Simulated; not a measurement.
# Er2Te5Mn, PBE: a self-consistent calculation at fixed positions

Program: an electronic-structure code (development build), plane waves with its own PAW datasets. The cell is a crystal's, with a point defect. It was generated, and needn't be a real material.

## Input

Lengths are in Å, energies in eV and positions fractional. Keys for the starting density, mixing and convergence are left out.

```yaml
crystal:
  lattice:
    - [4.213041, 0.018785, 0.025813]
    - [2.051018, -12.087489, 0.281324]
    - [-0.025822, 0.090879, -4.200531]
  atoms:
    - { symbol: Er, position: [0.364605, 0.337073, 0.235748] }
    - { symbol: Er, position: [0.647524, 0.660956, 0.756736] }
    - { symbol: Te, position: [0.203434, 0.584198, 0.242732] }
    - { symbol: Te, position: [0.81376, 0.40744, 0.756311] }
    - { symbol: Te, position: [0.937824, 0.140445, 0.246057] }
    - { symbol: Te, position: [0.07248, 0.846788, 0.739832] }
    - { symbol: Mn, position: [0.396975, 0.143484, 0.775793] }
    - { symbol: Te, position: [0.576909, 0.850928, 0.235169] }
kpoints:
  mp_grid: { grid: [4, 2, 4], shift: [0.5, 0.5, 0.0] }
magnetization:
  spin_polarized: false
scf:
  occupations: { method: cold, width: 0.0196 }
  lower_state_search: "off"
hamiltonian:
  pseudopotentials: { kind: paw }
  xc: pbe
basis:
  ecutwfc: 420
```

## Result

- Free energy: -62972.5461 eV per cell, -7871.5683 eV per atom (its zero depends on the PAW datasets)
- Energy extrapolated to zero smearing: -62972.5465 eV per cell
- Valence electrons: 139
- k-points at the start of the run: 16
- Spin: not polarised

Electrons near each atom are the smooth valence density's integral over a sphere (radii in Å: Er 1.40, Te 1.40, Mn 1.40). The spheres may overlap, only waves up to 11 Å⁻¹ are summed, and the values aren't ionic charges.

| Atom | Electrons |
|---|---|
| Er 1 | 20.05 |
| Er 2 | 20.09 |
| Te 3 | 14.21 |
| Te 4 | 14.19 |
| Te 5 | 14.06 |
| Te 6 | 14.14 |
| Mn 7 | 13.97 |
| Te 8 | 14.13 |

Long-wave Fourier components of the smooth valence density, as its integral over the cell times exp(-iG·r), in electrons:

| h k l | d, Å | Re | Im |
|---|---|---|---|
| 0 1 0 | 12.088 | -11.8 | 0.84 |
| 0 2 0 | 6.044 | -19.8 | -0.26 |
| 0 0 1 | 4.197 | 5.98 | 0.22 |
| 1 0 0 | 4.157 | -12.3 | -2.20 |
| 1 1 0 | 4.144 | -8.05 | -1.76 |
| 0 3 0 | 4.029 | -6.98 | -3.05 |
| 0 1 -1 | 4.020 | 16.1 | -2.04 |
| 0 1 1 | 3.912 | -16.7 | -2.28 |
| 1 -1 0 | 3.748 | 18.3 | -1.07 |
| 1 2 0 | 3.719 | 13.3 | -0.92 |
| 0 2 -1 | 3.521 | -11.0 | 0.68 |
| 0 2 1 | 3.379 | 8.80 | -2.93 |
| 1 -2 0 | 3.191 | 10.0 | 0.12 |
| 1 3 0 | 3.162 | -3.74 | 2.03 |

This state isn't known to be the ground state.
